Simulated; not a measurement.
# Se4Li2Nb2, PBE: a self-consistent calculation at fixed positions

Program: an electronic-structure code (development build), plane waves with its own PAW datasets. The cell is a known structure type with other elements put in, at an estimated volume. It was generated, and needn't be a real material.

## Input

Lengths are in Å, energies in eV and positions fractional. Keys for the starting density, mixing and convergence are left out.

```yaml
crystal:
  lattice:
    - [1.736285, 3.007333, 0.0]
    - [-1.736285, 3.007333, 0.0]
    - [0.0, 0.0, 13.448259]
  atoms:
    - { symbol: Se, position: [0.3333, 0.3334, 0.128] }
    - { symbol: Se, position: [0.6666, 0.6667, 0.628] }
    - { symbol: Se, position: [0.3333, 0.3334, 0.372] }
    - { symbol: Se, position: [0.6667, 0.6667, 0.872] }
    - { symbol: Li, position: [0.0, 0.0, 0.0] }
    - { symbol: Li, position: [0.0, 0.0, 0.5] }
    - { symbol: Nb, position: [0.0, 0.0, 0.25], spin: 1, spin_axis: [0.06256, -0.2345, -0.9701] }
    - { symbol: Nb, position: [0.0, 0.0, 0.75], spin: 1, spin_axis: [0.51741, 0.77736, 0.35776] }
kpoints:
  mp_grid: { grid: [6, 6, 2], shift: [0.0, 0.0, 0.5] }
magnetization:
  noncollinear: true
  spin_orbit: false
scf:
  occupations: { method: gaussian, width: 0.0485 }
hamiltonian:
  pseudopotentials: { kind: paw }
  xc: pbe
basis:
  ecutwfc: 420
```

## Result

- Free energy: -31398.9025 eV per cell, -3924.8628 eV per atom (its zero depends on the PAW datasets)
- Energy extrapolated to zero smearing: -31398.9025 eV per cell
- Valence electrons: 96
- k-points at the start of the run: 21
- Spin: spinor wavefunctions, with every site's spin moment under 0.01 μB

Electrons near each atom are the smooth valence density's integral over a sphere (radii in Å: Se 1.40, Li 1.40, Nb 1.40). The spheres may overlap, only waves up to 11 Å⁻¹ are summed, and the values aren't ionic charges.

| Atom | Electrons |
|---|---|
| Se 1 | 15.26 |
| Se 2 | 15.26 |
| Se 3 | 15.26 |
| Se 4 | 15.26 |
| Li 5 | 2.87 |
| Li 6 | 2.87 |
| Nb 7 | 11.51 |
| Nb 8 | 11.51 |

Long-wave Fourier components of the smooth valence density, as its integral over the cell times exp(-iG·r), in electrons:

| h k l | d, Å | Re | Im |
|---|---|---|---|
| 0 0 2 | 6.724 | -19.5 | 0.00 |
| 0 0 4 | 3.362 | -27.5 | 0.00 |
| 0 1 0 | 3.007 | -4.58 | 0.01 |
| 1 0 0 | 3.007 | -4.57 | 0.00 |
| 1 1 0 | 3.007 | -4.57 | 0.00 |
| 0 1 1 | 2.935 | -26.8 | 0.01 |
| 0 1 -1 | 2.935 | 26.8 | -0.01 |
| 1 0 1 | 2.935 | -26.8 | 0.00 |
| 1 0 -1 | 2.935 | 26.8 | 0.01 |
| 1 1 1 | 2.935 | 26.8 | 0.00 |
| 1 1 -1 | 2.935 | -26.8 | 0.01 |
| 0 1 2 | 2.745 | -7.88 | 0.00 |
| 0 1 -2 | 2.745 | -7.88 | 0.00 |
| 1 1 2 | 2.745 | -7.88 | -0.01 |

This state isn't known to be the ground state.
